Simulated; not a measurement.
# Bi4S4Br4, a composed functional: a self-consistent calculation at fixed positions

Program: an electronic-structure code (development build), plane waves with its own PAW datasets. The cell is disordered. It was generated, and needn't be a real material.

## Input

Lengths are in Å, energies in eV and positions fractional. Keys for the starting density, mixing and convergence are left out.

```yaml
crystal:
  lattice:
    - [5.915973, -0.940473, 0.674908]
    - [0.62306, 7.650879, -0.00688]
    - [0.208797, 0.023089, 6.924841]
  atoms:
    - { symbol: Bi, position: [0.868927, 0.575375, 0.609058] }
    - { symbol: Bi, position: [0.267328, 0.070976, 0.154877] }
    - { symbol: Bi, position: [0.786586, 0.175807, 0.942186] }
    - { symbol: Bi, position: [0.759482, 0.927391, 0.37088] }
    - { symbol: S, position: [0.580258, 0.242338, 0.577403] }
    - { symbol: S, position: [0.591577, 0.805187, 0.999561] }
    - { symbol: S, position: [0.005193, 0.393261, 0.229885] }
    - { symbol: S, position: [0.466454, 0.461122, 0.981793] }
    - { symbol: Br, position: [0.117399, 0.229655, 0.561573] }
    - { symbol: Br, position: [0.335276, 0.927207, 0.720642] }
    - { symbol: Br, position: [0.382391, 0.54354, 0.386933] }
    - { symbol: Br, position: [0.031873, 0.698228, 0.997925] }
kpoints:
  mp_grid: { grid: [3, 3, 3], shift: [0.0, 0.0, 0.0] }
magnetization:
  spin_polarized: false
scf:
  occupations: { method: gaussian, width: 0.057 }
  lower_state_search: "off"
hamiltonian:
  pseudopotentials: { kind: paw }
  xc: { exchange: r2scan, correlation: pbe }
basis:
  ecutwfc: 500
```

## Result

- Free energy: -64424.5246 eV per cell, -5368.7104 eV per atom (its zero depends on the PAW datasets)
- Energy extrapolated to zero smearing: -64424.5182 eV per cell
- Valence electrons: 112
- k-points at the start of the run: 14
- Spin: not polarised

Electrons near each atom are the smooth valence density's integral over a sphere (radii in Å: Bi 1.40, S 1.32, Br 1.40). The spheres may overlap, only waves up to 11 Å⁻¹ are summed, and the values aren't ionic charges.

| Atom | Electrons |
|---|---|
| Bi 1 | 12.48 |
| Bi 2 | 12.58 |
| Bi 3 | 12.55 |
| Bi 4 | 12.59 |
| S 5 | 5.07 |
| S 6 | 5.07 |
| S 7 | 5.09 |
| S 8 | 4.98 |
| Br 9 | 6.07 |
| Br 10 | 6.06 |
| Br 11 | 6.05 |
| Br 12 | 6.02 |

Long-wave Fourier components of the smooth valence density, as its integral over the cell times exp(-iG·r), in electrons:

| h k l | d, Å | Re | Im |
|---|---|---|---|
| 0 1 0 | 7.653 | 9.10 | -6.45 |
| 0 0 1 | 6.858 | 1.67 | -5.15 |
| 1 0 0 | 5.950 | 4.73 | 11.4 |
| 0 1 1 | 5.148 | 8.63 | -14.7 |
| 0 1 -1 | 5.068 | 8.76 | 4.47 |
| 1 -1 0 | 4.884 | -2.95 | -0.72 |
| 1 0 1 | 4.847 | -11.7 | -4.18 |
| 1 1 0 | 4.530 | -9.80 | -1.54 |
| 1 0 -1 | 4.209 | 3.66 | -5.81 |
| 1 -1 1 | 4.195 | 3.26 | -12.4 |
| 1 1 1 | 4.002 | 16.9 | 1.65 |
| 0 2 0 | 3.826 | 8.42 | -10.6 |
| 1 -1 -1 | 3.792 | -16.0 | 11.9 |
| 1 1 -1 | 3.591 | 9.13 | -7.94 |

This state isn't known to be the ground state.
